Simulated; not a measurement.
# Gd3B3I3, r2SCAN: a self-consistent calculation at fixed positions

Program: an electronic-structure code (development build), plane waves with its own PAW datasets. The cell is a known structure type with other elements put in, then strained and with its atoms displaced. It was generated, and needn't be a real material.

## Input

Lengths are in Å, energies in eV and positions fractional. Keys for the starting density, mixing and convergence are left out.

```yaml
crystal:
  lattice:
    - [4.800111, 8.586664, 0.048806]
    - [-4.992612, 8.697805, 0.070147]
    - [-0.008306, 0.02673, 3.971706]
  atoms:
    - { symbol: Gd, position: [0.807868, 0.36675, 0.514678] }
    - { symbol: Gd, position: [0.360797, 0.837885, 0.410693] }
    - { symbol: Gd, position: [0.834977, 0.792158, 0.461523] }
    - { symbol: B, position: [0.174701, 0.174092, 0.440506] }
    - { symbol: B, position: [0.1917, 0.632448, 0.448025] }
    - { symbol: B, position: [0.654923, 0.160164, 0.58841] }
    - { symbol: I, position: [0.512369, 0.999673, 0.083756] }
    - { symbol: I, position: [0.95681, 0.517325, 0.029847] }
    - { symbol: I, position: [0.532101, 0.515728, 0.030852] }
kpoints:
  mp_grid: { grid: [2, 2, 5], shift: [0.5, 0.0, 0.5] }
magnetization:
  spin_polarized: false
scf:
  occupations: { method: fermi_dirac }
  lower_state_search: standard
hamiltonian:
  pseudopotentials: { kind: paw }
  xc: r2scan
basis:
  ecutwfc: 500
```

## Result

- Free energy: -51060.0346 eV per cell, -5673.3372 eV per atom (its zero depends on the PAW datasets)
- Energy extrapolated to zero smearing: -51059.7728 eV per cell
- Valence electrons: 114
- k-points at the start of the run: 10
- Spin: not polarised

Electrons near each atom are the smooth valence density's integral over a sphere (radii in Å: Gd 1.40, B 1.15, I 1.40). The spheres may overlap, only waves up to 11 Å⁻¹ are summed, and the values aren't ionic charges.

| Atom | Electrons |
|---|---|
| Gd 1 | 15.81 |
| Gd 2 | 15.79 |
| Gd 3 | 15.81 |
| B 4 | 2.02 |
| B 5 | 1.98 |
| B 6 | 1.97 |
| I 7 | 15.09 |
| I 8 | 15.16 |
| I 9 | 15.14 |

Long-wave Fourier components of the smooth valence density, as its integral over the cell times exp(-iG·r), in electrons:

| h k l | d, Å | Re | Im |
|---|---|---|---|
| 1 1 0 | 8.640 | -14.3 | -21.8 |
| 0 1 0 | 8.602 | -12.8 | 18.2 |
| 1 0 0 | 8.438 | -11.5 | 22.7 |
| 1 2 0 | 5.014 | -27.3 | 0.63 |
| 2 1 0 | 4.917 | -25.9 | 1.83 |
| 1 -1 0 | 4.895 | -28.2 | -11.6 |
| 2 2 0 | 4.320 | 13.8 | -32.3 |
| 0 2 0 | 4.301 | 17.3 | 21.3 |
| 2 0 0 | 4.219 | 13.5 | 28.1 |
| 0 0 1 | 3.971 | -6.05 | -19.9 |
| 1 1 1 | 3.627 | -15.9 | 12.9 |
| 0 1 1 | 3.620 | -3.20 | -13.0 |
| 1 0 1 | 3.598 | -18.0 | 2.47 |
| 0 1 -1 | 3.592 | -23.6 | -1.41 |

This state isn't known to be the ground state.
